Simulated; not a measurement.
# Zn2FeSb2O8, r2SCAN: a self-consistent calculation at fixed positions

Program: an electronic-structure code (development build), plane waves with its own PAW datasets. The cell is a known structure type with other elements put in, at an estimated volume. It was generated, and needn't be a real material.

## Input

Lengths are in Å, energies in eV and positions fractional. Keys for the starting density, mixing and convergence are left out.

```yaml
crystal:
  lattice:
    - [5.21791399, 0.0, 0.0]
    - [0.48269278, 6.90277746, 0.0]
    - [-2.07919011, -1.80644417, 4.68329823]
  atoms:
    - { symbol: Zn, position: [0.2332, 0.1855, 0.742] }
    - { symbol: Zn, position: [0.7668, 0.8145, 0.258] }
    - { symbol: Fe, position: [0.5, 0.5, 0.5] }
    - { symbol: Sb, position: [0.8607, 0.2785, 0.136] }
    - { symbol: Sb, position: [0.1393, 0.7215, 0.864] }
    - { symbol: O, position: [0.18, 0.342, 0.123] }
    - { symbol: O, position: [0.82, 0.658, 0.877] }
    - { symbol: O, position: [0.892, 0.116, 0.339] }
    - { symbol: O, position: [0.108, 0.884, 0.661] }
    - { symbol: O, position: [0.65, 0.163, 0.755] }
    - { symbol: O, position: [0.35, 0.837, 0.245] }
    - { symbol: O, position: [0.748, 0.527, 0.283] }
    - { symbol: O, position: [0.252, 0.473, 0.717] }
kpoints:
  mp_grid: { grid: [4, 3, 4], shift: [0.5, 0.0, 0.5] }
magnetization:
  spin_polarized: false
scf:
  occupations: { method: gaussian, width: 0.1368 }
  lower_state_search: "off"
hamiltonian:
  pseudopotentials: { kind: paw }
  xc: r2scan
basis:
  ecutwfc: 500
```

## Result

- Free energy: -28676.3098 eV per cell, -2205.8700 eV per atom (its zero depends on the PAW datasets)
- Energy extrapolated to zero smearing: -28676.3096 eV per cell
- Valence electrons: 118
- k-points at the start of the run: 24
- Spin: not polarised

Electrons near each atom are the smooth valence density's integral over a sphere (radii in Å: Zn 1.40, Fe 1.40, Sb 1.40, O 0.95). The spheres may overlap, only waves up to 11 Å⁻¹ are summed, and the values aren't ionic charges.

| Atom | Electrons |
|---|---|
| Zn 1 | 11.32 |
| Zn 2 | 11.32 |
| Fe 3 | 15.32 |
| Sb 4 | 14.85 |
| Sb 5 | 14.85 |
| O 6 | 5.86 |
| O 7 | 5.86 |
| O 8 | 5.82 |
| O 9 | 5.82 |
| O 10 | 5.72 |
| O 11 | 5.72 |
| O 12 | 5.86 |
| O 13 | 5.86 |

Long-wave Fourier components of the smooth valence density, as its integral over the cell times exp(-iG·r), in electrons:

| h k l | d, Å | Re | Im |
|---|---|---|---|
| 0 1 0 | 6.440 | -13.6 | 0.00 |
| 1 0 0 | 4.806 | 9.75 | 0.00 |
| 0 0 1 | 4.683 | 0.50 | 0.00 |
| 0 1 -1 | 4.671 | 4.11 | 0.00 |
| 1 0 -1 | 4.273 | -11.7 | 0.00 |
| 1 1 -1 | 4.081 | 6.55 | 0.00 |
| 1 -1 0 | 4.005 | 11.3 | 0.00 |
| 1 1 0 | 3.715 | 11.7 | 0.00 |
| 0 1 1 | 3.269 | 4.86 | 0.00 |
| 0 2 -1 | 3.256 | -48.8 | 0.00 |
| 0 2 0 | 3.220 | -15.4 | 0.00 |
| 1 -1 -1 | 3.200 | -37.8 | 0.00 |
| 1 2 -1 | 2.967 | 12.8 | 0.00 |
| 1 -1 1 | 2.909 | -3.58 | 0.00 |

This state isn't known to be the ground state.
